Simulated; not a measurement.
# Ga4Cr2SiLuRh3, a composed functional +U: a self-consistent calculation at fixed positions

Program: an electronic-structure code (development build), plane waves with its own PAW datasets. The cell is a stack of two films. It was generated, and needn't be a real material.

## Input

Lengths are in Å, energies in eV and positions fractional. Keys for the starting density, mixing and convergence are left out.

```yaml
crystal:
  lattice:
    - [7.585057, -0.033318, -0.085066]
    - [0.017437, -4.056884, -0.048498]
    - [-0.071308, 0.077683, 6.205007]
  atoms:
    - { symbol: Ga, position: [0.797594, 0.090719, 0.127963] }
    - { symbol: Ga, position: [0.680964, 0.625058, 0.366533] }
    - { symbol: Cr, position: [0.094713, 0.168645, 0.126684] }
    - { symbol: Cr, position: [0.355492, 0.645411, 0.401564] }
    - { symbol: Ga, position: [0.447417, 0.129149, 0.086182] }
    - { symbol: Ga, position: [0.036026, 0.658608, 0.411065] }
    - { symbol: Si, position: [0.603823, 0.688692, 0.671266] }
    - { symbol: Lu, position: [0.108601, 0.20584, 0.697828] }
    - { symbol: Rh, position: [0.342286, 0.726206, 0.876765] }
    - { symbol: Rh, position: [0.86406, 0.679947, 0.86654] }
    - { symbol: Rh, position: [0.607785, 0.179274, 0.685278] }
kpoints:
  mp_grid: { grid: [3, 5, 3], shift: [0.0, 0.0, 0.5] }
magnetization:
  spin_polarized: false
scf:
  occupations: { method: cold, width: 0.0353 }
  lower_state_search: "off"
hamiltonian:
  pseudopotentials: { kind: paw }
  xc: { exchange: r2scan, correlation: pbe }
  hubbard:
    projectors: all-electron-ortho-atomic
    sites:
      - { species: Cr, l: d, u_eff: 1.79 }
      - { species: Rh, l: d, u_eff: 1.68 }
basis:
  ecutwfc: 500
```

## Result

- Free energy: -56534.6356 eV per cell, -5139.5123 eV per atom (its zero depends on the PAW datasets)
- Energy extrapolated to zero smearing: -56534.6359 eV per cell
- Valence electrons: 160
- k-points at the start of the run: 23
- Spin: not polarised

Electrons near each atom are the smooth valence density's integral over a sphere (radii in Å: Ga 1.40, Cr 1.40, Si 1.40, Lu 1.40, Rh 1.40). The spheres may overlap, only waves up to 11 Å⁻¹ are summed, and the values aren't ionic charges.

| Atom | Electrons |
|---|---|
| Ga 1 | 12.29 |
| Ga 2 | 12.43 |
| Cr 3 | 13.22 |
| Cr 4 | 13.13 |
| Ga 5 | 12.23 |
| Ga 6 | 12.20 |
| Si 7 | 5.47 |
| Lu 8 | 22.92 |
| Rh 9 | 16.45 |
| Rh 10 | 16.36 |
| Rh 11 | 16.81 |

Eigenvalues of the Hubbard occupation matrices (for one spin):

- Cr 3 3d: 0.10 0.17 0.68 0.77 0.85
- Cr 4 3d: 0.14 0.24 0.52 0.78 0.88
- Rh 9 4d: 0.80 0.82 0.86 0.88 0.92
- Rh 10 4d: 0.78 0.80 0.86 0.90 0.92
- Rh 11 4d: 0.82 0.83 0.85 0.90 0.93

Long-wave Fourier components of the smooth valence density, as its integral over the cell times exp(-iG·r), in electrons:

| h k l | d, Å | Re | Im |
|---|---|---|---|
| 1 0 0 | 7.583 | 6.45 | -5.72 |
| 0 0 1 | 6.202 | 5.32 | 14.1 |
| 1 0 -1 | 4.855 | -4.51 | -1.77 |
| 1 0 1 | 4.749 | 5.96 | 4.46 |
| 0 1 0 | 4.056 | 4.38 | -2.09 |
| 2 0 0 | 3.792 | 3.96 | -8.72 |
| 1 1 0 | 3.589 | -4.12 | -8.18 |
| 1 -1 0 | 3.564 | 3.66 | 8.21 |
| 0 1 -1 | 3.433 | 11.6 | -11.7 |
| 0 1 1 | 3.357 | 30.3 | -6.33 |
| 2 0 -1 | 3.268 | -14.9 | 26.7 |
| 2 0 1 | 3.203 | 6.19 | 30.7 |
| 1 1 -1 | 3.151 | -9.38 | 6.90 |
| 1 -1 1 | 3.105 | 0.34 | -2.26 |

This state isn't known to be the ground state.
